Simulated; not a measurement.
# NdB6, PBE: a self-consistent calculation at fixed positions

Program: an electronic-structure code (development build), plane waves with its own PAW datasets. The cell matches entry 2311004 of the Crystallography Open Database, at 0.992 times its volume per atom.

## Input

Lengths are in Å, energies in eV and positions fractional. Keys for the starting density, mixing and convergence are left out.

```yaml
crystal:
  lattice:
    - [4.11752851, 0.0, 0.0]
    - [0.0, 4.11752851, 0.0]
    - [0.0, 0.0, 4.11752851]
  atoms:
    - { symbol: Nd, position: [0.0, 0.0, 0.0] }
    - { symbol: B, position: [0.207, 0.5, 0.5] }
    - { symbol: B, position: [0.5, 0.207, 0.5] }
    - { symbol: B, position: [0.793, 0.5, 0.5] }
    - { symbol: B, position: [0.5, 0.793, 0.5] }
    - { symbol: B, position: [0.5, 0.5, 0.207] }
    - { symbol: B, position: [0.5, 0.5, 0.793] }
kpoints:
  mp_grid: { grid: [5, 5, 5], shift: [0.0, 0.0, 0.0] }
magnetization:
  spin_polarized: true
scf:
  occupations: { method: fermi_dirac }
hamiltonian:
  pseudopotentials: { kind: paw }
  xc: pbe
basis:
  ecutwfc: 420
```

## Result

- Free energy: -8269.9780 eV per cell, -1181.4254 eV per atom (its zero depends on the PAW datasets)
- Energy extrapolated to zero smearing: -8269.9103 eV per cell
- Valence electrons: 32
- k-points at the start of the run: 63 (the crystal's symmetry wasn't imposed)
- Spin: collinear
- Total spin moment of the cell: about 3.5 μB

Electrons near each atom are the smooth valence density's integral over a sphere (radii in Å: Nd 1.40, B 1.15). The spheres may overlap, only waves up to 11 Å⁻¹ are summed, and the values aren't ionic charges. The spin moments are the program's own, from other spheres that don't overlap.

| Atom | Electrons | Spin moment, μB |
|---|---|---|
| Nd 1 | 11.53 | 3.33 |
| B 2 | 3.71 | 0.00 |
| B 3 | 3.71 | 0.00 |
| B 4 | 3.71 | 0.00 |
| B 5 | 3.71 | 0.00 |
| B 6 | 3.71 | 0.00 |
| B 7 | 3.71 | 0.00 |

Long-wave Fourier components of the smooth valence density, as its integral over the cell times exp(-iG·r), in electrons:

| h k l | d, Å | Re | Im |
|---|---|---|---|
| 0 0 1 | 4.117 | 1.94 | 0.00 |
| 0 1 0 | 4.117 | 1.94 | 0.00 |
| 1 0 0 | 4.117 | 1.94 | 0.00 |
| 0 1 1 | 2.912 | 7.62 | 0.00 |
| 0 1 -1 | 2.912 | 7.62 | 0.00 |
| 1 0 1 | 2.912 | 7.62 | 0.00 |
| 1 0 -1 | 2.912 | 7.62 | 0.00 |
| 1 1 0 | 2.912 | 7.62 | 0.00 |
| 1 -1 0 | 2.912 | 7.62 | 0.00 |
| 1 1 1 | 2.377 | 6.22 | 0.00 |
| 1 1 -1 | 2.377 | 6.22 | 0.00 |
| 1 -1 1 | 2.377 | 6.22 | 0.00 |
| 1 -1 -1 | 2.377 | 6.22 | 0.00 |
| 0 0 2 | 2.059 | 4.87 | 0.00 |

This state isn't known to be the ground state. An open f shell has many self-consistent states, and a run often ends in a higher one.
